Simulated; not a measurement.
# RbSe, r2SCAN: a self-consistent calculation at fixed positions

Program: an electronic-structure code (development build), plane waves with its own PAW datasets. The cell is a known structure type with other elements put in, at an estimated volume. It was generated, and needn't be a real material.

## Input

Lengths are in Å, energies in eV and positions fractional. Keys for the starting density, mixing and convergence are left out.

```yaml
crystal:
  lattice:
    - [0.0, 3.046663, 3.046663]
    - [3.046663, 0.0, 3.046663]
    - [3.046663, 3.046663, 0.0]
  atoms:
    - { symbol: Rb, position: [0.0, 0.0, 0.0] }
    - { symbol: Se, position: [0.5, 0.5, 0.5] }
kpoints:
  mp_grid: { grid: [5, 5, 5], shift: [0.0, 0.0, 0.0] }
magnetization:
  spin_polarized: false
scf:
  occupations: { method: fermi_dirac }
  lower_state_search: "off"
hamiltonian:
  pseudopotentials: { kind: paw }
  xc: r2scan
basis:
  ecutwfc: 500
```

## Result

- Free energy: -8756.4347 eV per cell, -4378.2173 eV per atom (its zero depends on the PAW datasets)
- Energy extrapolated to zero smearing: -8756.3719 eV per cell
- Valence electrons: 25
- k-points at the start of the run: 10
- Spin: not polarised

Electrons near each atom are the smooth valence density's integral over a sphere (radii in Å: Rb 1.40, Se 1.40). The spheres may overlap, only waves up to 11 Å⁻¹ are summed, and the values aren't ionic charges.

| Atom | Electrons |
|---|---|
| Rb 1 | 7.59 |
| Se 2 | 14.93 |

Long-wave Fourier components of the smooth valence density, as the integral over the cell of the density times exp(-iG·r), in electrons:

| h k l | d, Å | Re | Im |
|---|---|---|---|
| 0 0 1 | 3.518 | -6.98 | 0.00 |
| 0 1 0 | 3.518 | -6.98 | 0.00 |
| 1 0 0 | 3.518 | -6.98 | 0.00 |
| 1 1 1 | 3.518 | -6.98 | 0.00 |
| 0 1 1 | 3.047 | 15.3 | 0.00 |
| 1 0 1 | 3.047 | 15.3 | 0.00 |
| 1 1 0 | 3.047 | 15.3 | 0.00 |
| 0 1 -1 | 2.154 | 10.6 | 0.00 |
| 1 0 -1 | 2.154 | 10.6 | 0.00 |
| 1 1 2 | 2.154 | 10.6 | 0.00 |
| 1 2 1 | 2.154 | 10.6 | 0.00 |
| 1 -1 0 | 2.154 | 10.6 | 0.00 |
| 2 1 1 | 2.154 | 10.6 | 0.00 |
| 0 1 2 | 1.837 | -5.71 | 0.00 |

This state isn't known to be the ground state.
